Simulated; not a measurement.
# Ta2F6, a composed functional: a self-consistent calculation at fixed positions

Program: an electronic-structure code (development build), plane waves with its own PAW datasets. The cell is strained, with displaced atoms. It was generated, and needn't be a real material.

## Input

Lengths are in Å, energies in eV and positions fractional. Keys for the starting density, mixing and convergence are left out.

```yaml
crystal:
  lattice:
    - [3.947254, -0.046108, -3.862099]
    - [-0.012222, 3.986085, 0.033886]
    - [3.907155, 0.021664, 3.822]
  atoms:
    - { symbol: Ta, position: [0.997343, 0.001133, 0.999328] }
    - { symbol: Ta, position: [0.502353, 0.00532, 0.499596] }
    - { symbol: F, position: [0.250773, 0.008406, 0.253077] }
    - { symbol: F, position: [0.753097, 0.010682, 0.75857] }
    - { symbol: F, position: [0.001246, 0.49862, 0.99629] }
    - { symbol: F, position: [0.491905, 0.508657, 0.499089] }
    - { symbol: F, position: [0.256844, 0.994376, 0.753315] }
    - { symbol: F, position: [0.744721, 0.002456, 0.24213] }
kpoints:
  mp_grid: { grid: [2, 3, 2], shift: [0, 0, 0] }
magnetization:
  spin_polarized: false
scf:
  occupations: { method: fermi_dirac }
hamiltonian:
  pseudopotentials: { kind: paw }
  xc:
    exchange: pbe
    correlation: pbe
    exx: { coeff: 0.394, omega: 0.3 }
basis:
  ecutwfc: 420
```

## Result

The hybrid ran on the mesh above. Its free energy and density were then corrected to a 3×5×4 mesh, by adding the change that a PBE run showed between the two meshes.

- Free energy: -24715.0565 eV per cell, -3089.3821 eV per atom (its zero depends on the PAW datasets)
- Valence electrons: 68
- k-points at the start of the run: 8
- Spin: not polarised

Electrons near each atom are the smooth valence density's integral over a sphere (radii in Å: Ta 1.40, F 0.96). The spheres may overlap, only waves up to 11 Å⁻¹ are summed, and the values aren't ionic charges.

| Atom | Electrons |
|---|---|
| Ta 1 | 12.14 |
| Ta 2 | 12.07 |
| F 3 | 6.88 |
| F 4 | 6.89 |
| F 5 | 6.87 |
| F 6 | 6.87 |
| F 7 | 6.91 |
| F 8 | 6.93 |

Long-wave Fourier components of the smooth valence density, as its integral over the cell times exp(-iG·r), in electrons:

| h k l | d, Å | Re | Im |
|---|---|---|---|
| 1 0 0 | 5.521 | -0.40 | -0.09 |
| 0 0 1 | 5.464 | 0.68 | 0.13 |
| 0 1 0 | 3.986 | 29.0 | -0.67 |
| 1 0 1 | 3.927 | 28.9 | 1.22 |
| 1 0 -1 | 3.841 | 28.7 | 0.57 |
| 1 -1 0 | 3.257 | -0.75 | 0.74 |
| 0 1 1 | 3.232 | 0.39 | -0.28 |
| 0 1 -1 | 3.208 | 0.79 | -0.09 |
| 1 1 0 | 3.206 | 0.03 | 0.36 |
| 1 -1 1 | 2.806 | 1.52 | -0.45 |
| 1 -1 -1 | 2.790 | 1.51 | 1.10 |
| 1 1 1 | 2.789 | 1.52 | 1.02 |
| 2 0 0 | 2.760 | 1.46 | 0.83 |
| 1 1 -1 | 2.742 | 1.31 | -0.37 |

This state isn't known to be the ground state.
